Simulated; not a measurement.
# O6NbLaBa2, PBE: a self-consistent calculation at fixed positions

Program: an electronic-structure code (development build), plane waves with its own PAW datasets. The cell matches entry 1528503 of the Crystallography Open Database, at 0.981 times its volume per atom.

## Input

Lengths are in Å, energies in eV and positions fractional. Keys for the starting density, mixing and convergence are left out.

```yaml
crystal:
  lattice:
    - [-3.07846372, 3.02609237, 4.2742812]
    - [3.02653948, -3.02609237, 4.2742812]
    - [3.07846372, 3.02609237, -4.2742812]
  atoms:
    - { symbol: O, position: [0.28, 0.862, 0.582] }
    - { symbol: O, position: [0.72, 0.138, 0.418] }
    - { symbol: Nb, position: [0.5, 0.0, 0.5] }
    - { symbol: La, position: [0.0, 0.5, 0.5] }
    - { symbol: Ba, position: [0.7516, 0.7469, 0.9953] }
    - { symbol: Ba, position: [0.2484, 0.2531, 0.0047] }
    - { symbol: O, position: [0.271, 0.234, 0.463] }
    - { symbol: O, position: [0.229, 0.766, 0.037] }
    - { symbol: O, position: [0.729, 0.766, 0.537] }
    - { symbol: O, position: [0.771, 0.234, 0.963] }
kpoints:
  mp_grid: { grid: [4, 4, 4], shift: [0.0, 0.0, 0.0] }
magnetization:
  spin_polarized: true
scf:
  occupations: { method: fermi_dirac }
hamiltonian:
  pseudopotentials: { kind: paw }
  xc: pbe
basis:
  ecutwfc: 420
```

## Result

- Free energy: -26120.6515 eV per cell, -2612.0651 eV per atom (its zero depends on the PAW datasets)
- Energy extrapolated to zero smearing: -26120.6515 eV per cell
- Valence electrons: 80
- k-points at the start of the run: 36 (the crystal's symmetry wasn't imposed)
- Spin: collinear, with every site's spin moment under 0.01 μB

Electrons near each atom are the smooth valence density's integral over a sphere (radii in Å: O 0.95, Nb 1.40, La 1.40, Ba 1.40). The spheres may overlap, only waves up to 11 Å⁻¹ are summed, and the values aren't ionic charges.

| Atom | Electrons |
|---|---|
| O 1 | 5.73 |
| O 2 | 5.73 |
| Nb 3 | 12.11 |
| La 4 | 8.45 |
| Ba 5 | 7.38 |
| Ba 6 | 7.38 |
| O 7 | 5.71 |
| O 8 | 5.71 |
| O 9 | 5.71 |
| O 10 | 5.71 |

Long-wave Fourier components of the smooth valence density, as its integral over the cell times exp(-iG·r), in electrons:

| h k l | d, Å | Re | Im |
|---|---|---|---|
| 1 0 -1 | 4.982 | 7.29 | 0.00 |
| 0 1 0 | 4.954 | 11.6 | 0.00 |
| 0 1 -1 | 4.940 | -4.34 | 0.00 |
| 1 0 0 | 4.940 | -4.34 | 0.00 |
| 0 0 1 | 4.298 | -13.4 | 0.00 |
| 1 -1 0 | 4.298 | -13.4 | 0.00 |
| 1 1 -1 | 4.274 | 14.8 | 0.00 |
| 1 -1 -1 | 3.052 | 6.22 | 0.00 |
| 1 1 -2 | 3.037 | -8.81 | 0.00 |
| 2 0 -1 | 3.037 | -8.81 | 0.00 |
| 1 -1 1 | 3.026 | 8.63 | 0.00 |
| 0 2 -1 | 3.024 | -12.1 | 0.00 |
| 1 1 0 | 3.024 | -12.1 | 0.00 |
| 2 -1 -1 | 2.601 | 4.03 | 0.00 |

This state isn't known to be the ground state.
